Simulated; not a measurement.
# Pd4Pr2, r2SCAN: a self-consistent calculation at fixed positions

Program: an electronic-structure code (development build), plane waves with its own PAW datasets. The cell is a known structure type with other elements put in, then strained and with its atoms displaced. It was generated, and needn't be a real material.

## Input

Lengths are in Å, energies in eV and positions fractional. Keys for the starting density, mixing and convergence are left out.

```yaml
crystal:
  lattice:
    - [-0.064236, 3.875534, 3.949512]
    - [3.741672, 0.021744, 3.863532]
    - [3.736141, 3.784024, 0.027274]
  atoms:
    - { symbol: Pd, position: [0.670868, 0.677257, 0.592891] }
    - { symbol: Pd, position: [0.065147, 0.621468, 0.677905] }
    - { symbol: Pd, position: [0.660362, 0.63692, 0.126466] }
    - { symbol: Pd, position: [0.665389, 0.118915, 0.63638] }
    - { symbol: Pr, position: [0.030417, 0.046403, 0.996509] }
    - { symbol: Pr, position: [0.253116, 0.297104, 0.241262] }
kpoints:
  mp_grid: { grid: [4, 4, 4], shift: [0.5, 0.0, 0.5] }
magnetization:
  spin_polarized: false
scf:
  occupations: { method: cold, width: 0.0392 }
hamiltonian:
  pseudopotentials: { kind: paw }
  xc: r2scan
basis:
  ecutwfc: 500
```

## Result

- Free energy: -41839.7700 eV per cell, -6973.2950 eV per atom (its zero depends on the PAW datasets)
- Energy extrapolated to zero smearing: -41839.7712 eV per cell
- Valence electrons: 98
- k-points at the start of the run: 32
- Spin: not polarised

Electrons near each atom are the smooth valence density's integral over a sphere (radii in Å: Pd 1.40, Pr 1.40). The spheres may overlap, only waves up to 11 Å⁻¹ are summed, and the values aren't ionic charges.

| Atom | Electrons |
|---|---|
| Pd 1 | 17.68 |
| Pd 2 | 17.84 |
| Pd 3 | 17.62 |
| Pd 4 | 17.56 |
| Pr 5 | 10.56 |
| Pr 6 | 10.51 |

Long-wave Fourier components of the smooth valence density, as its integral over the cell times exp(-iG·r), in electrons:

| h k l | d, Å | Re | Im |
|---|---|---|---|
| 1 0 0 | 4.511 | -0.58 | 22.0 |
| 1 1 1 | 4.410 | -12.1 | -15.0 |
| 0 1 0 | 4.380 | -10.2 | 13.8 |
| 0 0 1 | 4.370 | -9.01 | 13.5 |
| 1 1 0 | 3.891 | -14.9 | 0.54 |
| 1 0 1 | 3.817 | -3.05 | -1.18 |
| 0 1 1 | 3.770 | -4.26 | 0.51 |
| 2 1 1 | 2.766 | 9.19 | -13.0 |
| 1 0 -1 | 2.728 | 10.9 | -13.1 |
| 1 -1 0 | 2.707 | 10.3 | 0.09 |
| 1 2 1 | 2.688 | 9.62 | 1.15 |
| 0 1 -1 | 2.686 | 6.73 | -5.19 |
| 1 1 2 | 2.659 | 8.27 | -3.87 |
| 2 1 0 | 2.369 | 13.5 | 8.88 |

This state isn't known to be the ground state.
